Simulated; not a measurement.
# Ni2N2, a composed functional: a self-consistent calculation at fixed positions

Program: an electronic-structure code (development build), plane waves with its own PAW datasets. The cell is a known structure type with other elements put in, at an estimated volume. It was generated, and needn't be a real material.

## Input

Lengths are in Å, energies in eV and positions fractional. Keys for the starting density, mixing and convergence are left out.

```yaml
crystal:
  lattice:
    - [1.53207628, 2.65363222, 0.0]
    - [-1.53207628, 2.65363222, 0.0]
    - [0.0, 0.0, 4.26774436]
  atoms:
    - { symbol: Ni, position: [0.0, 0.0, 0.0] }
    - { symbol: Ni, position: [0.0, 0.0, 0.5] }
    - { symbol: "N", position: [0.3333, 0.3334, 0.25] }
    - { symbol: "N", position: [0.6666, 0.6667, 0.75] }
kpoints:
  mp_grid: { grid: [7, 7, 4], shift: [0.0, 0.0, 0.5] }
magnetization:
  spin_polarized: false
scf:
  occupations: { method: fermi_dirac }
  lower_state_search: "off"
hamiltonian:
  pseudopotentials: { kind: paw }
  xc: { exchange: { b88: 0.28, rpbe: 0.72 }, correlation: pbe }
basis:
  ecutwfc: 420
```

## Result

- Free energy: -12458.6646 eV per cell, -3114.6661 eV per atom (its zero depends on the PAW datasets)
- Energy extrapolated to zero smearing: -12458.6115 eV per cell
- Valence electrons: 46
- k-points at the start of the run: 32
- Spin: not polarised

Electrons near each atom are the smooth valence density's integral over a sphere (radii in Å: Ni 1.38, N 1.02). The spheres may overlap, only waves up to 11 Å⁻¹ are summed, and the values aren't ionic charges.

| Atom | Electrons |
|---|---|
| Ni 1 | 18.56 |
| Ni 2 | 18.56 |
| N 3 | 4.73 |
| N 4 | 4.73 |

Long-wave Fourier components of the smooth valence density, as its integral over the cell times exp(-iG·r), in electrons:

| h k l | d, Å | Re | Im |
|---|---|---|---|
| 0 1 0 | 2.654 | 22.4 | 0.00 |
| 1 0 0 | 2.654 | 22.4 | 0.00 |
| 1 1 0 | 2.654 | 22.4 | 0.00 |
| 0 1 1 | 2.253 | -4.21 | 0.00 |
| 0 1 -1 | 2.253 | 4.21 | 0.00 |
| 1 0 1 | 2.253 | -4.21 | 0.00 |
| 1 0 -1 | 2.253 | 4.21 | 0.00 |
| 1 1 1 | 2.253 | 4.21 | 0.00 |
| 1 1 -1 | 2.253 | -4.21 | 0.00 |
| 0 0 2 | 2.134 | 17.5 | 0.00 |
| 0 1 2 | 1.663 | 18.9 | 0.00 |
| 0 1 -2 | 1.663 | 18.9 | 0.00 |
| 1 0 2 | 1.663 | 18.9 | 0.00 |
| 1 0 -2 | 1.663 | 18.9 | 0.00 |

This state isn't known to be the ground state.
